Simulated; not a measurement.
# CeZnP, RPBE: a self-consistent calculation at fixed positions

Program: an electronic-structure code (development build), plane waves with its own PAW datasets. The cell is a known structure type with other elements put in, then strained and with its atoms displaced. It was generated, and needn't be a real material.

## Input

Lengths are in Å, energies in eV and positions fractional. Keys for the starting density, mixing and convergence are left out.

```yaml
crystal:
  lattice:
    - [-0.003382, 3.362444, 3.324945]
    - [3.327996, 0.038351, 3.283211]
    - [3.420237, 3.41295, -0.053889]
  atoms:
    - { symbol: Ce, position: [0.740346, 0.760494, 0.755852] }
    - { symbol: Zn, position: [0.245378, 0.257919, 0.23496] }
    - { symbol: P, position: [0.978863, 0.990184, 0.003798] }
kpoints:
  mp_grid: { grid: [5, 5, 5], shift: [0.0, 0.0, 0.5] }
magnetization:
  spin_polarized: false
scf:
  occupations: { method: fermi_dirac }
  lower_state_search: "off"
hamiltonian:
  pseudopotentials: { kind: paw }
  xc: rpbe
basis:
  ecutwfc: 420
```

## Result

- Free energy: -10670.2185 eV per cell, -3556.7395 eV per atom (its zero depends on the PAW datasets)
- Energy extrapolated to zero smearing: -10670.0941 eV per cell
- Valence electrons: 29
- k-points at the start of the run: 63
- Spin: not polarised

Electrons near each atom are the smooth valence density's integral over a sphere (radii in Å: Ce 1.40, Zn 1.40, P 1.39). The spheres may overlap, only waves up to 11 Å⁻¹ are summed, and the values aren't ionic charges.

| Atom | Electrons |
|---|---|
| Ce 1 | 9.32 |
| Zn 2 | 11.04 |
| P 3 | 4.47 |

Long-wave Fourier components of the smooth valence density, as its integral over the cell times exp(-iG·r), in electrons:

| h k l | d, Å | Re | Im |
|---|---|---|---|
| 0 0 1 | 3.953 | 3.99 | -2.96 |
| 1 0 0 | 3.876 | 2.64 | -2.64 |
| 1 1 1 | 3.869 | 1.73 | 3.50 |
| 0 1 0 | 3.812 | 2.67 | -2.89 |
| 0 1 1 | 3.374 | -12.1 | 0.25 |
| 1 0 1 | 3.368 | -12.0 | -0.96 |
| 1 1 0 | 3.330 | -12.0 | 0.65 |
| 1 1 2 | 2.415 | 11.0 | 1.15 |
| 1 0 -1 | 2.405 | 11.1 | -0.05 |
| 0 1 -1 | 2.372 | 10.9 | -1.06 |
| 2 1 1 | 2.364 | 10.7 | 1.05 |
| 1 -1 0 | 2.353 | 10.8 | 0.98 |
| 1 2 1 | 2.337 | 10.6 | 0.07 |
| 0 1 2 | 2.063 | -0.86 | 4.75 |

This state isn't known to be the ground state.
